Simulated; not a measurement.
# Li2AgSn, r2SCAN: a self-consistent calculation at fixed positions

Program: an electronic-structure code (development build), plane waves with its own PAW datasets. The cell is a known structure type with other elements put in, then strained and with its atoms displaced. It was generated, and needn't be a real material.

## Input

Lengths are in Å, energies in eV and positions fractional. Keys for the starting density, mixing and convergence are left out.

```yaml
crystal:
  lattice:
    - [0.005242, 3.349317, 3.395097]
    - [3.378639, 0.022259, 3.37808]
    - [3.446406, 3.400066, -0.045508]
  atoms:
    - { symbol: Li, position: [0.605874, 0.448301, 0.50871] }
    - { symbol: Ag, position: [0.721811, 0.752278, 0.723681] }
    - { symbol: Sn, position: [0.988794, 0.934048, 0.157143] }
    - { symbol: Li, position: [0.214216, 0.226242, 0.256406] }
kpoints:
  mp_grid: { grid: [5, 5, 5], shift: [0.0, 0.5, 0.0] }
magnetization:
  spin_polarized: false
scf:
  occupations: { method: fermi_dirac }
  lower_state_search: "off"
hamiltonian:
  pseudopotentials: { kind: paw }
  xc: r2scan
basis:
  ecutwfc: 500
```

## Result

- Free energy: -14052.5101 eV per cell, -3513.1275 eV per atom (its zero depends on the PAW datasets)
- Energy extrapolated to zero smearing: -14052.4896 eV per cell
- Valence electrons: 39
- k-points at the start of the run: 63
- Spin: not polarised

Electrons near each atom are the smooth valence density's integral over a sphere (radii in Å: Li 1.40, Ag 1.40, Sn 1.40). The spheres may overlap, only waves up to 11 Å⁻¹ are summed, and the values aren't ionic charges.

| Atom | Electrons |
|---|---|
| Li 1 | 2.66 |
| Ag 2 | 18.24 |
| Sn 3 | 12.47 |
| Li 4 | 2.73 |

Long-wave Fourier components of the smooth valence density, as the integral over the cell of the density times exp(-iG·r), in electrons:

| h k l | d, Å | Re | Im |
|---|---|---|---|
| 0 0 1 | 3.982 | 0.86 | 4.29 |
| 1 1 1 | 3.912 | 10.8 | -16.0 |
| 1 0 0 | 3.903 | 6.16 | 14.5 |
| 0 1 0 | 3.878 | 7.61 | 15.9 |
| 0 1 1 | 3.409 | -6.05 | -6.68 |
| 1 1 0 | 3.409 | -5.56 | 0.58 |
| 1 0 1 | 3.363 | -7.82 | -13.4 |
| 1 0 -1 | 2.433 | 16.6 | 5.25 |
| 1 1 2 | 2.420 | 12.7 | -1.72 |
| 0 1 -1 | 2.404 | 14.4 | 5.37 |
| 1 2 1 | 2.389 | 19.1 | 3.23 |
| 2 1 1 | 2.384 | 16.9 | 1.71 |
| 1 -1 0 | 2.369 | 18.5 | -1.45 |
| 0 1 2 | 2.077 | 1.22 | -12.6 |

This state isn't known to be the ground state.
